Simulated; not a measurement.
# Ir2Li2Sn8, LDA: a self-consistent calculation at fixed positions

Program: an electronic-structure code (development build), plane waves with its own PAW datasets. The cell is a slab in vacuum. It was generated, and needn't be a real material.

## Input

Lengths are in Å, energies in eV and positions fractional. Keys for the starting density, mixing and convergence are left out.

```yaml
crystal:
  lattice:
    - [7.413499, 0.0, 0.0]
    - [-1.429687, 7.283613, 0.0]
    - [0.0, 0.0, 13.066937]
  atoms:
    - { symbol: Ir, position: [0.932693, 0.416978, 0.11844] }
    - { symbol: Ir, position: [0.430659, 0.927978, 0.122642] }
    - { symbol: Li, position: [0.156077, 0.159814, 0.119226] }
    - { symbol: Li, position: [0.700288, 0.678534, 0.126329] }
    - { symbol: Sn, position: [0.061715, 0.786861, 0.056971] }
    - { symbol: Sn, position: [0.202295, 0.959619, 0.300924] }
    - { symbol: Sn, position: [0.563606, 0.307034, 0.186941] }
    - { symbol: Sn, position: [0.886829, 0.627781, 0.317817] }
    - { symbol: Sn, position: [0.948831, 0.192857, 0.30551] }
    - { symbol: Sn, position: [0.789565, 0.059053, 0.058505] }
    - { symbol: Sn, position: [0.63046, 0.903073, 0.299404] }
    - { symbol: Sn, position: [0.301903, 0.559529, 0.185623] }
kpoints:
  mp_grid: { grid: [3, 3, 1], shift: [0.0, 0.5, 0.0] }
magnetization:
  spin_polarized: false
scf:
  occupations: { method: fermi_dirac, width: 0.1236 }
  lower_state_search: "off"
hamiltonian:
  pseudopotentials: { kind: paw }
  xc: lda
basis:
  ecutwfc: 420
```

## Result

- Free energy: -70762.8541 eV per cell, -5896.9045 eV per atom (its zero depends on the PAW datasets)
- Energy extrapolated to zero smearing: -70762.6634 eV per cell
- Valence electrons: 152
- k-points at the start of the run: 5
- Spin: not polarised

Electrons near each atom are the smooth valence density's integral over a sphere (radii in Å: Ir 1.40, Li 1.40, Sn 1.40). The spheres may overlap, only waves up to 11 Å⁻¹ are summed, and the values aren't ionic charges.

| Atom | Electrons |
|---|---|
| Ir 1 | 15.78 |
| Ir 2 | 15.81 |
| Li 3 | 2.77 |
| Li 4 | 2.75 |
| Sn 5 | 12.20 |
| Sn 6 | 12.20 |
| Sn 7 | 12.19 |
| Sn 8 | 12.12 |
| Sn 9 | 12.22 |
| Sn 10 | 12.23 |
| Sn 11 | 12.22 |
| Sn 12 | 12.19 |

Long-wave Fourier components of the smooth valence density, as its integral over the cell times exp(-iG·r), in electrons:

| h k l | d, Å | Re | Im |
|---|---|---|---|
| 0 0 1 | 13.067 | 45.3 | -112 |
| 0 1 0 | 7.284 | 17.3 | 7.25 |
| 1 0 0 | 7.275 | 16.3 | 9.83 |
| 0 0 2 | 6.534 | -34.0 | -37.6 |
| 0 1 1 | 6.362 | 5.29 | -7.70 |
| 0 1 -1 | 6.362 | 0.08 | 9.18 |
| 1 0 1 | 6.356 | 6.65 | -5.60 |
| 1 0 -1 | 6.356 | -2.80 | 6.54 |
| 1 -1 0 | 5.728 | -30.0 | 1.39 |
| 1 -1 1 | 5.246 | -18.8 | 21.4 |
| 1 -1 -1 | 5.246 | -21.4 | -17.3 |
| 0 1 2 | 4.864 | -0.46 | 13.6 |
| 0 1 -2 | 4.864 | 10.3 | -4.84 |
| 1 0 2 | 4.861 | 4.01 | 14.7 |

This state isn't known to be the ground state.
